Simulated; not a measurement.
# Ir3CeB2, PBE: a self-consistent calculation at fixed positions

Program: an electronic-structure code (development build), plane waves with its own PAW datasets. The cell is a known structure type with other elements put in, at an estimated volume. It was generated, and needn't be a real material.

## Input

Lengths are in Å, energies in eV and positions fractional. Keys for the starting density, mixing and convergence are left out.

```yaml
crystal:
  lattice:
    - [2.73622, 4.739268, 0.0]
    - [-2.73622, 4.739268, 0.0]
    - [0.0, 0.0, 3.081667]
  atoms:
    - { symbol: Ir, position: [0.5, 0.5, 0.5] }
    - { symbol: Ir, position: [0.5, 0.0, 0.5] }
    - { symbol: Ir, position: [0.0, 0.5, 0.5] }
    - { symbol: Ce, position: [0.0, 0.0, 0.0] }
    - { symbol: B, position: [0.3333, 0.3334, 0.0] }
    - { symbol: B, position: [0.6666, 0.6667, 0.0] }
kpoints:
  mp_grid: { grid: [4, 4, 6], shift: [0.0, 0.0, 0.0] }
magnetization:
  spin_polarized: false
scf:
  occupations: { method: fermi_dirac }
  lower_state_search: "off"
hamiltonian:
  pseudopotentials: { kind: paw }
  xc: pbe
basis:
  ecutwfc: 420
```

## Result

- Free energy: -42697.3338 eV per cell, -7116.2223 eV per atom (its zero depends on the PAW datasets)
- Energy extrapolated to zero smearing: -42697.2497 eV per cell
- Valence electrons: 69
- k-points at the start of the run: 28
- Spin: not polarised

Electrons near each atom are the smooth valence density's integral over a sphere (radii in Å: Ir 1.40, Ce 1.40, B 1.15). The spheres may overlap, only waves up to 11 Å⁻¹ are summed, and the values aren't ionic charges.

| Atom | Electrons |
|---|---|
| Ir 1 | 16.37 |
| Ir 2 | 16.37 |
| Ir 3 | 16.37 |
| Ce 4 | 9.49 |
| B 5 | 3.23 |
| B 6 | 3.23 |

Long-wave Fourier components of the smooth valence density, as its integral over the cell times exp(-iG·r), in electrons:

| h k l | d, Å | Re | Im |
|---|---|---|---|
| 0 1 0 | 4.739 | -7.76 | 0.00 |
| 1 0 0 | 4.739 | -7.76 | 0.00 |
| 1 1 0 | 4.739 | -7.76 | 0.00 |
| 0 0 1 | 3.082 | -23.0 | 0.00 |
| 1 -1 0 | 2.736 | -3.05 | 0.00 |
| 1 2 0 | 2.736 | -3.05 | 0.00 |
| 2 1 0 | 2.736 | -3.05 | 0.00 |
| 0 1 1 | 2.583 | 10.7 | 0.00 |
| 0 1 -1 | 2.583 | 10.7 | 0.00 |
| 1 0 1 | 2.583 | 10.7 | 0.00 |
| 1 0 -1 | 2.583 | 10.7 | 0.00 |
| 1 1 1 | 2.583 | 10.7 | 0.00 |
| 1 1 -1 | 2.583 | 10.7 | 0.00 |
| 0 2 0 | 2.370 | 24.2 | 0.00 |

This state isn't known to be the ground state.
